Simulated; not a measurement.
# B10Lu5, a composed functional: a self-consistent calculation at fixed positions

Program: an electronic-structure code (development build), plane waves with its own PAW datasets. The cell is a slab in vacuum. It was generated, and needn't be a real material.

## Input

Lengths are in Å, energies in eV and positions fractional. Keys for the starting density, mixing and convergence are left out.

```yaml
crystal:
  lattice:
    - [3.321907, 0.0, 0.0]
    - [-1.587452, 4.643042, 0.0]
    - [0.0, 0.0, 26.91344337]
  atoms:
    - { symbol: B, position: [0.088014, 0.765924, 0.34168658] }
    - { symbol: B, position: [0.75769, 0.157277, 0.42106862] }
    - { symbol: B, position: [0.410976, 0.530481, 0.51431763] }
    - { symbol: B, position: [0.100586, 0.923603, 0.59316417] }
    - { symbol: B, position: [0.764561, 0.298441, 0.68417271] }
    - { symbol: B, position: [0.527816, 0.603153, 0.3158273] }
    - { symbol: B, position: [0.208293, 0.034518, 0.40263969] }
    - { symbol: B, position: [0.8476, 0.388663, 0.48922561] }
    - { symbol: B, position: [0.584748, 0.791256, 0.57082919] }
    - { symbol: B, position: [0.256547, 0.200811, 0.65201997] }
    - { symbol: Lu, position: [0.825765, 0.213672, 0.32947157] }
    - { symbol: Lu, position: [0.530403, 0.599679, 0.41660284] }
    - { symbol: Lu, position: [0.189002, 0.98562, 0.50070441] }
    - { symbol: Lu, position: [0.837372, 0.351872, 0.57971834] }
    - { symbol: Lu, position: [0.478953, 0.744092, 0.66710562] }
kpoints:
  mp_grid: { grid: [6, 4, 1], shift: [0.0, 0.0, 0.0] }
magnetization:
  spin_polarized: false
scf:
  occupations: { method: gaussian, width: 0.2694 }
  lower_state_search: "off"
hamiltonian:
  pseudopotentials: { kind: paw }
  xc:
    exchange: { pbe: { weight: 1.0, kappa: 0.668, mu: 0.1359 } }
    correlation: lda
efield:
  axis: 3
  dipole_correction: true
  amplitude: -0.099
basis:
  ecutwfc: 420
```

## Result

- Free energy: -75048.6790 eV per cell, -5003.2453 eV per atom (its zero depends on the PAW datasets)
- Energy extrapolated to zero smearing: -75048.5798 eV per cell
- Valence electrons: 155
- k-points at the start of the run: 14
- Spin: not polarised

Electrons near each atom are the smooth valence density's integral over a sphere (radii in Å: B 1.15, Lu 1.40). The spheres may overlap, only waves up to 11 Å⁻¹ are summed, and the values aren't ionic charges.

| Atom | Electrons |
|---|---|
| B 1 | 2.80 |
| B 2 | 3.01 |
| B 3 | 2.99 |
| B 4 | 3.02 |
| B 5 | 2.64 |
| B 6 | 2.69 |
| B 7 | 3.00 |
| B 8 | 2.96 |
| B 9 | 3.04 |
| B 10 | 2.86 |
| Lu 11 | 23.06 |
| Lu 12 | 23.12 |
| Lu 13 | 23.20 |
| Lu 14 | 23.23 |
| Lu 15 | 22.98 |

Long-wave Fourier components of the smooth valence density, as the integral over the cell of the density times exp(-iG·r), in electrons:

| h k l | d, Å | Re | Im |
|---|---|---|---|
| 0 0 1 | 26.913 | -114 | -0.84 |
| 0 0 2 | 13.457 | 29.4 | -0.16 |
| 0 0 3 | 8.971 | 27.6 | 2.28 |
| 0 0 4 | 6.728 | -23.5 | -3.22 |
| 0 0 5 | 5.383 | -10.8 | 2.29 |
| 0 1 0 | 4.643 | -4.36 | -3.08 |
| 0 1 1 | 4.575 | -15.3 | 0.78 |
| 0 1 -1 | 4.575 | 19.8 | 3.62 |
| 0 0 6 | 4.486 | 23.9 | -1.52 |
| 0 1 2 | 4.389 | 12.2 | -0.59 |
| 0 1 -2 | 4.389 | -4.91 | -0.63 |
| 0 1 3 | 4.123 | 10.9 | 3.65 |
| 0 1 -3 | 4.123 | -36.5 | -3.78 |
| 0 0 7 | 3.845 | -0.74 | 2.87 |

This state isn't known to be the ground state.
